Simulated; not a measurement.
# Os8Tb4, r2SCAN: a self-consistent calculation at fixed positions

Program: an electronic-structure code (development build), plane waves with its own PAW datasets. The cell is a known structure type with other elements put in, then strained and with its atoms displaced. It was generated, and needn't be a real material.

## Input

Lengths are in Å, energies in eV and positions fractional. Keys for the starting density, mixing and convergence are left out.

```yaml
crystal:
  lattice:
    - [5.155199, -0.04357, -0.001404]
    - [-2.615332, 4.4725, 0.014313]
    - [-0.002332, 0.026116, 8.556074]
  atoms:
    - { symbol: Os, position: [0.015739, 0.010408, 0.022169] }
    - { symbol: Os, position: [0.013697, 0.004823, 0.504089] }
    - { symbol: Os, position: [0.836665, 0.665049, 0.260976] }
    - { symbol: Os, position: [0.17218, 0.851946, 0.758565] }
    - { symbol: Os, position: [0.351748, 0.177597, 0.251832] }
    - { symbol: Os, position: [0.13188, 0.314088, 0.751717] }
    - { symbol: Os, position: [0.824146, 0.137429, 0.267425] }
    - { symbol: Os, position: [0.664871, 0.835132, 0.754445] }
    - { symbol: Tb, position: [0.353094, 0.685004, 0.048799] }
    - { symbol: Tb, position: [0.663299, 0.309488, 0.578861] }
    - { symbol: Tb, position: [0.336019, 0.635518, 0.423448] }
    - { symbol: Tb, position: [0.655122, 0.33185, 0.938548] }
kpoints:
  mp_grid: { grid: [4, 4, 2], shift: [0.0, 0.5, 0.5] }
magnetization:
  spin_polarized: false
scf:
  occupations: { method: fermi_dirac }
hamiltonian:
  pseudopotentials: { kind: paw }
  xc: r2scan
basis:
  ecutwfc: 500
```

## Result

- Free energy: -130986.8298 eV per cell, -10915.5691 eV per atom (its zero depends on the PAW datasets)
- Energy extrapolated to zero smearing: -130986.6420 eV per cell
- Valence electrons: 204
- k-points at the start of the run: 16
- Spin: not polarised

Electrons near each atom are the smooth valence density's integral over a sphere (radii in Å: Os 1.40, Tb 1.40). The spheres may overlap, only waves up to 11 Å⁻¹ are summed, and the values aren't ionic charges.

| Atom | Electrons |
|---|---|
| Os 1 | 15.33 |
| Os 2 | 15.37 |
| Os 3 | 15.37 |
| Os 4 | 15.32 |
| Os 5 | 15.41 |
| Os 6 | 15.37 |
| Os 7 | 15.40 |
| Os 8 | 15.33 |
| Tb 9 | 17.13 |
| Tb 10 | 17.15 |
| Tb 11 | 17.16 |
| Tb 12 | 17.14 |

Long-wave Fourier components of the smooth valence density, as the integral over the cell of the density times exp(-iG·r), in electrons:

| h k l | d, Å | Re | Im |
|---|---|---|---|
| 0 0 1 | 8.556 | 0.42 | -0.04 |
| 1 -1 0 | 4.494 | 9.55 | 1.29 |
| 0 1 0 | 4.450 | 12.0 | -3.81 |
| 1 0 0 | 4.428 | 4.19 | 0.43 |
| 0 0 2 | 4.278 | -9.44 | 4.40 |
| 1 -1 -1 | 3.984 | -1.05 | 2.26 |
| 1 -1 1 | 3.973 | -1.24 | -6.83 |
| 0 1 1 | 3.958 | 2.71 | 4.95 |
| 0 1 -1 | 3.938 | -0.91 | 2.54 |
| 1 0 1 | 3.937 | -2.98 | -0.74 |
| 1 0 -1 | 3.929 | -3.71 | -3.22 |
| 1 -1 -2 | 3.104 | -1.37 | 1.60 |
| 0 1 2 | 3.094 | -12.2 | -5.55 |
| 1 -1 2 | 3.093 | -9.83 | 0.54 |

This state isn't known to be the ground state. Spin polarisation was switched off, and a magnetic state may lie much lower.
